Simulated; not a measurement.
# S2Ti2, a composed functional +U: a self-consistent calculation at fixed positions

Program: an electronic-structure code (development build), plane waves with its own PAW datasets. The cell is a crystal's, with a point defect. It was generated, and needn't be a real material.

## Input

Lengths are in Å, energies in eV and positions fractional. Keys for the starting density, mixing and convergence are left out.

```yaml
crystal:
  lattice:
    - [3.420352, -0.000664, 0.000321]
    - [-1.710751, 2.964614, 0.00027]
    - [0.000561, 0.00087, 5.976297]
  atoms:
    - { symbol: S, position: [0.958935, 0.009598, 0.001246] }
    - { symbol: Ti, position: [0.978776, 0.96559, 0.498828] }
    - { symbol: Ti, position: [0.246443, 0.675764, 0.180302] }
    - { symbol: S, position: [0.615428, 0.323538, 0.794255] }
kpoints:
  mp_grid: { grid: [6, 6, 3], shift: [0.0, 0.0, 0.0] }
magnetization:
  spin_polarized: false
scf:
  occupations: { method: fermi_dirac, width: 0.0122 }
  lower_state_search: "off"
hamiltonian:
  pseudopotentials: { kind: paw }
  xc: { exchange: r2scan, correlation: pbesol }
  hubbard:
    projectors: all-electron-ortho-atomic
    sites: [{ species: Ti, l: d, u_eff: 5.3 }]
basis:
  ecutwfc: 500
```

## Result

- Free energy: -6821.4886 eV per cell, -1705.3721 eV per atom (its zero depends on the PAW datasets)
- Energy extrapolated to zero smearing: -6821.4883 eV per cell
- Valence electrons: 36
- k-points at the start of the run: 56
- Spin: not polarised

Electrons near each atom are the smooth valence density's integral over a sphere (radii in Å: S 1.32, Ti 1.40). The spheres may overlap, only waves up to 11 Å⁻¹ are summed, and the values aren't ionic charges.

| Atom | Electrons |
|---|---|
| S 1 | 6.14 |
| Ti 2 | 10.81 |
| Ti 3 | 11.49 |
| S 4 | 5.69 |

Eigenvalues of the Hubbard occupation matrices (for one spin):

- Ti 2 3d: 0.10 0.10 0.12 0.31 0.73
- Ti 3 3d: 0.10 0.13 0.23 0.39 0.56

Long-wave Fourier components of the smooth valence density, as its integral over the cell times exp(-iG·r), in electrons:

| h k l | d, Å | Re | Im |
|---|---|---|---|
| 0 0 1 | 5.976 | 0.22 | -4.81 |
| 0 0 2 | 2.988 | 2.86 | -4.16 |
| 0 1 0 | 2.964 | 5.22 | 5.54 |
| 1 -1 0 | 2.963 | 2.47 | 0.77 |
| 1 0 0 | 2.962 | 7.89 | -3.94 |
| 0 1 1 | 2.656 | 1.44 | 2.08 |
| 0 1 -1 | 2.655 | -12.9 | -1.21 |
| 1 -1 1 | 2.655 | -2.65 | 6.60 |
| 1 -1 -1 | 2.655 | -11.5 | -2.80 |
| 1 0 1 | 2.654 | -12.1 | -4.54 |
| 1 0 -1 | 2.654 | 2.55 | -0.92 |
| 0 1 2 | 2.105 | 11.9 | 0.35 |
| 0 1 -2 | 2.104 | 4.04 | -2.58 |
| 1 -1 2 | 2.104 | 11.8 | 2.80 |

This state isn't known to be the ground state.
